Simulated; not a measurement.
# V4Se8Ga, r2SCAN: a self-consistent calculation at fixed positions

Program: an electronic-structure code (development build), plane waves with its own PAW datasets. The cell is a known structure type with other elements put in, at an estimated volume. It was generated, and needn't be a real material.

## Input

Lengths are in Å, energies in eV and positions fractional. Keys for the starting density, mixing and convergence are left out.

```yaml
crystal:
  lattice:
    - [0.0, 5.058949, 5.058949]
    - [5.058949, 0.0, 5.058949]
    - [5.058949, 5.058949, 0.0]
  atoms:
    - { symbol: V, position: [0.603, 0.603, 0.603] }
    - { symbol: V, position: [0.191, 0.603, 0.603] }
    - { symbol: V, position: [0.603, 0.603, 0.191] }
    - { symbol: V, position: [0.603, 0.191, 0.603] }
    - { symbol: Se, position: [0.8655, 0.8655, 0.8655] }
    - { symbol: Se, position: [0.4035, 0.8655, 0.8655] }
    - { symbol: Se, position: [0.8655, 0.8655, 0.4035] }
    - { symbol: Se, position: [0.8655, 0.4035, 0.8655] }
    - { symbol: Se, position: [0.3621, 0.3621, 0.3621] }
    - { symbol: Se, position: [0.9137, 0.3621, 0.3621] }
    - { symbol: Se, position: [0.3621, 0.3621, 0.9137] }
    - { symbol: Se, position: [0.3621, 0.9137, 0.3621] }
    - { symbol: Ga, position: [0.0, 0.0, 0.0] }
kpoints:
  mp_grid: { grid: [3, 3, 3], shift: [0.0, 0.0, 0.0] }
magnetization:
  spin_polarized: false
scf:
  occupations: { method: fermi_dirac, width: 0.1323 }
  lower_state_search: "off"
hamiltonian:
  pseudopotentials: { kind: paw }
  xc: r2scan
basis:
  ecutwfc: 500
```

## Result

- Free energy: -59293.9363 eV per cell, -4561.0720 eV per atom (its zero depends on the PAW datasets)
- Energy extrapolated to zero smearing: -59293.6564 eV per cell
- Valence electrons: 193
- k-points at the start of the run: 4
- Spin: not polarised

Electrons near each atom are the smooth valence density's integral over a sphere (radii in Å: V 1.40, Se 1.40, Ga 1.40). The spheres may overlap, only waves up to 11 Å⁻¹ are summed, and the values aren't ionic charges.

| Atom | Electrons |
|---|---|
| V 1 | 12.19 |
| V 2 | 12.19 |
| V 3 | 12.19 |
| V 4 | 12.19 |
| Se 5 | 15.16 |
| Se 6 | 15.16 |
| Se 7 | 15.16 |
| Se 8 | 15.16 |
| Se 9 | 15.15 |
| Se 10 | 15.15 |
| Se 11 | 15.15 |
| Se 12 | 15.15 |
| Ga 13 | 12.34 |

Long-wave Fourier components of the smooth valence density, as its integral over the cell times exp(-iG·r), in electrons:

| h k l | d, Å | Re | Im |
|---|---|---|---|
| 0 0 1 | 5.842 | -10.3 | 8.52 |
| 0 1 0 | 5.842 | -10.3 | 8.52 |
| 1 0 0 | 5.842 | -10.3 | 8.52 |
| 1 1 1 | 5.842 | -10.3 | -8.52 |
| 0 1 1 | 5.059 | 7.60 | 0.00 |
| 1 0 1 | 5.059 | 7.60 | 0.00 |
| 1 1 0 | 5.059 | 7.60 | 0.00 |
| 0 1 -1 | 3.577 | 14.4 | 0.00 |
| 1 0 -1 | 3.577 | 14.4 | 0.00 |
| 1 1 2 | 3.577 | 14.4 | 0.00 |
| 1 2 1 | 3.577 | 14.4 | 0.00 |
| 1 -1 0 | 3.577 | 14.4 | 0.00 |
| 2 1 1 | 3.577 | 14.4 | 0.00 |
| 0 1 2 | 3.051 | 16.6 | 12.2 |

This state isn't known to be the ground state.
